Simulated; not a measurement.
# O6K4C2, PBEsol: a self-consistent calculation at fixed positions

Program: an electronic-structure code (development build), plane waves with its own PAW datasets. The cell is disordered. It was generated, and needn't be a real material.

## Input

Lengths are in Å, energies in eV and positions fractional. Keys for the starting density, mixing and convergence are left out.

```yaml
crystal:
  lattice:
    - [5.370679, 0.793892, 0.457657]
    - [0.107091, 6.559419, 0.693489]
    - [-0.64083, 0.760976, 5.795951]
  atoms:
    - { symbol: O, position: [0.702095, 0.071397, 0.956563] }
    - { symbol: O, position: [0.944489, 0.766826, 0.357992] }
    - { symbol: K, position: [0.582835, 0.793689, 0.75471] }
    - { symbol: K, position: [0.139051, 0.490553, 0.724155] }
    - { symbol: O, position: [0.370145, 0.669332, 0.368737] }
    - { symbol: O, position: [0.032208, 0.63795, 0.098776] }
    - { symbol: O, position: [0.678651, 0.951239, 0.254015] }
    - { symbol: O, position: [0.173141, 0.109442, 0.996241] }
    - { symbol: K, position: [0.540822, 0.355455, 0.186269] }
    - { symbol: K, position: [0.032134, 0.073457, 0.5286] }
    - { symbol: C, position: [0.731547, 0.583429, 0.430355] }
    - { symbol: C, position: [0.578273, 0.251863, 0.679912] }
kpoints:
  mp_grid: { grid: [4, 3, 3], shift: [0.5, 0.0, 0.5] }
magnetization:
  spin_polarized: false
scf:
  occupations: { method: fermi_dirac }
  lower_state_search: "off"
hamiltonian:
  pseudopotentials: { kind: paw }
  xc: pbesol
basis:
  ecutwfc: 420
```

## Result

- Free energy: -9897.4602 eV per cell, -824.7884 eV per atom (its zero depends on the PAW datasets)
- Energy extrapolated to zero smearing: -9897.2618 eV per cell
- Valence electrons: 80
- k-points at the start of the run: 18
- Spin: not polarised

Electrons near each atom are the smooth valence density's integral over a sphere (radii in Å: O 0.95, K 1.40, C 1.06). The spheres may overlap, only waves up to 11 Å⁻¹ are summed, and the values aren't ionic charges.

| Atom | Electrons |
|---|---|
| O 1 | 5.33 |
| O 2 | 5.32 |
| K 3 | 7.88 |
| K 4 | 7.95 |
| O 5 | 5.31 |
| O 6 | 5.27 |
| O 7 | 5.32 |
| O 8 | 5.26 |
| K 9 | 7.92 |
| K 10 | 7.86 |
| C 11 | 3.12 |
| C 12 | 3.11 |

Long-wave Fourier components of the smooth valence density, as its integral over the cell times exp(-iG·r), in electrons:

| h k l | d, Å | Re | Im |
|---|---|---|---|
| 0 1 0 | 6.319 | 2.56 | 6.11 |
| 0 0 1 | 5.716 | -1.55 | -4.83 |
| 1 0 0 | 5.363 | 0.48 | 5.02 |
| 0 1 1 | 4.843 | 8.57 | -6.69 |
| 1 1 0 | 4.498 | -0.97 | 12.0 |
| 1 0 -1 | 4.006 | -7.55 | -0.92 |
| 1 0 1 | 3.823 | 1.40 | 1.14 |
| 0 1 -1 | 3.817 | -1.71 | -8.15 |
| 1 1 1 | 3.777 | 1.54 | -1.66 |
| 1 -1 0 | 3.775 | 3.58 | 5.96 |
| 1 -1 -1 | 3.436 | 4.98 | 0.09 |
| 1 1 -1 | 3.333 | -14.1 | 13.4 |
| 0 2 0 | 3.160 | 1.55 | -10.3 |
| 0 2 1 | 3.090 | 2.54 | 0.78 |

This state isn't known to be the ground state.
